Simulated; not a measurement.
# B3BeO6, PBE: a self-consistent calculation at fixed positions

Program: an electronic-structure code (development build), plane waves with its own PAW datasets. The cell is a known structure type with other elements put in, then strained and with its atoms displaced. It was generated, and needn't be a real material.

## Input

Lengths are in Å, energies in eV and positions fractional. Keys for the starting density, mixing and convergence are left out.

```yaml
crystal:
  lattice:
    - [3.220059, 2.251451, -0.001645]
    - [3.224646, -2.257989, 0.003681]
    - [1.58522, 0.005076, -5.669623]
  atoms:
    - { symbol: B, position: [0.699072, 0.268751, 0.522619] }
    - { symbol: B, position: [0.313504, 0.220734, 0.302651] }
    - { symbol: B, position: [0.799879, 0.70036, 0.696999] }
    - { symbol: Be, position: [0.980226, 0.036742, 0.002264] }
    - { symbol: O, position: [0.398875, 0.324685, 0.456118] }
    - { symbol: O, position: [0.690776, 0.588158, 0.553209] }
    - { symbol: O, position: [0.510408, 0.102114, 0.124136] }
    - { symbol: O, position: [0.923636, 0.519722, 0.873252] }
    - { symbol: O, position: [0.765511, 0.056081, 0.690628] }
    - { symbol: O, position: [0.003777, 0.195567, 0.317031] }
kpoints:
  mp_grid: { grid: [5, 5, 3], shift: [0.0, 0.5, 0.5] }
magnetization:
  spin_polarized: false
scf:
  occupations: { method: gaussian, width: 0.0113 }
  lower_state_search: "off"
hamiltonian:
  pseudopotentials: { kind: paw }
  xc: pbe
basis:
  ecutwfc: 420
```

## Result

- Free energy: -3962.0298 eV per cell, -396.2030 eV per atom (its zero depends on the PAW datasets)
- Energy extrapolated to zero smearing: -3962.0296 eV per cell
- Valence electrons: 47
- k-points at the start of the run: 38
- Spin: not polarised

Electrons near each atom are the smooth valence density's integral over a sphere (radii in Å: B 1.15, Be 1.31, O 0.95). The spheres may overlap, only waves up to 11 Å⁻¹ are summed, and the values aren't ionic charges.

| Atom | Electrons |
|---|---|
| B 1 | 8.14 |
| B 2 | 7.55 |
| B 3 | 6.93 |
| Be 4 | 1.83 |
| O 5 | 6.36 |
| O 6 | 6.28 |
| O 7 | 5.94 |
| O 8 | 5.97 |
| O 9 | 6.35 |
| O 10 | 6.10 |

Long-wave Fourier components of the smooth valence density, as its integral over the cell times exp(-iG·r), in electrons:

| h k l | d, Å | Re | Im |
|---|---|---|---|
| 0 0 1 | 5.670 | -9.57 | 0.79 |
| 0 1 0 | 3.653 | -0.94 | -12.5 |
| 1 0 0 | 3.644 | -0.99 | 10.9 |
| 0 1 1 | 3.316 | -5.62 | -1.12 |
| 1 0 1 | 3.316 | -7.00 | 1.34 |
| 1 1 0 | 3.104 | -6.98 | 1.72 |
| 1 1 1 | 3.096 | -7.06 | 0.83 |
| 0 1 -1 | 2.873 | 11.5 | 7.65 |
| 1 0 -1 | 2.864 | 13.0 | -5.63 |
| 0 0 2 | 2.835 | 0.62 | -0.46 |
| 1 1 -1 | 2.458 | -3.15 | 0.71 |
| 1 1 2 | 2.446 | 3.59 | -0.88 |
| 1 0 2 | 2.434 | -0.91 | 7.65 |
| 0 1 2 | 2.431 | -4.53 | -5.89 |

This state isn't known to be the ground state.
